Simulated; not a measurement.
# F12Bi2Ag, PBEsol: a self-consistent calculation at fixed positions

Program: an electronic-structure code (development build), plane waves with its own PAW datasets. The cell is strained, with displaced atoms. It was generated, and needn't be a real material.

## Input

Lengths are in Å, energies in eV and positions fractional. Keys for the starting density, mixing and convergence are left out.

```yaml
crystal:
  lattice:
    - [5.308994, 0.039169, 0.00385]
    - [2.429703, 5.142608, 0.039135]
    - [0.193316, 2.387043, 8.853595]
  atoms:
    - { symbol: F, position: [0.317351, 0.238826, 0.225186] }
    - { symbol: F, position: [0.682919, 0.757481, 0.771884] }
    - { symbol: F, position: [0.124122, 0.798615, 0.287868] }
    - { symbol: F, position: [0.871131, 0.216754, 0.716192] }
    - { symbol: F, position: [0.699689, 0.767895, 0.121064] }
    - { symbol: F, position: [0.325134, 0.232229, 0.877119] }
    - { symbol: F, position: [0.759742, 0.252079, 0.35846] }
    - { symbol: F, position: [0.233007, 0.747613, 0.631045] }
    - { symbol: Bi, position: [0.730485, 0.016876, 0.222016] }
    - { symbol: Bi, position: [0.268287, 0.985499, 0.776928] }
    - { symbol: F, position: [0.692633, 0.772395, 0.430276] }
    - { symbol: F, position: [0.296719, 0.236927, 0.562723] }
    - { symbol: F, position: [0.806303, 0.245094, 0.055089] }
    - { symbol: F, position: [0.201786, 0.745606, 0.946499] }
    - { symbol: Ag, position: [0.518324, 0.499921, 0.499039] }
kpoints:
  mp_grid: { grid: [4, 4, 2], shift: [0.5, 0.5, 0.0] }
magnetization:
  spin_polarized: false
scf:
  occupations: { method: gaussian, width: 0.1457 }
  lower_state_search: "off"
hamiltonian:
  pseudopotentials: { kind: paw }
  xc: pbesol
basis:
  ecutwfc: 420
```

## Result

- Free energy: -41602.5304 eV per cell, -2773.5020 eV per atom (its zero depends on the PAW datasets)
- Energy extrapolated to zero smearing: -41602.4997 eV per cell
- Valence electrons: 133
- k-points at the start of the run: 16
- Spin: not polarised

Electrons near each atom are the smooth valence density's integral over a sphere (radii in Å: F 0.96, Bi 1.40, Ag 1.40). The spheres may overlap, only waves up to 11 Å⁻¹ are summed, and the values aren't ionic charges.

| Atom | Electrons |
|---|---|
| F 1 | 6.64 |
| F 2 | 6.63 |
| F 3 | 6.71 |
| F 4 | 6.70 |
| F 5 | 6.68 |
| F 6 | 6.65 |
| F 7 | 6.66 |
| F 8 | 6.62 |
| Bi 9 | 13.47 |
| Bi 10 | 13.26 |
| F 11 | 6.66 |
| F 12 | 6.62 |
| F 13 | 6.70 |
| F 14 | 6.67 |
| Ag 15 | 17.79 |

Long-wave Fourier components of the smooth valence density, as its integral over the cell times exp(-iG·r), in electrons:

| h k l | d, Å | Re | Im |
|---|---|---|---|
| 0 0 1 | 8.836 | -12.9 | -0.62 |
| 0 1 0 | 4.938 | 12.8 | -0.37 |
| 0 1 1 | 4.905 | 16.0 | -1.28 |
| 1 0 0 | 4.761 | -18.2 | 2.06 |
| 1 1 0 | 4.588 | 14.0 | -1.00 |
| 0 0 2 | 4.418 | -10.8 | 0.28 |
| 1 0 -1 | 4.373 | -11.0 | -0.67 |
| 1 1 1 | 4.355 | 11.2 | 2.05 |
| 1 0 1 | 4.030 | 39.9 | -1.19 |
| 0 1 -1 | 3.891 | 19.4 | 0.53 |
| 0 1 2 | 3.842 | -36.3 | 0.96 |
| 1 1 -1 | 3.837 | -36.1 | 2.50 |
| 1 1 2 | 3.460 | 16.0 | -0.48 |
| 1 0 -2 | 3.409 | -18.5 | 1.64 |

This state isn't known to be the ground state.
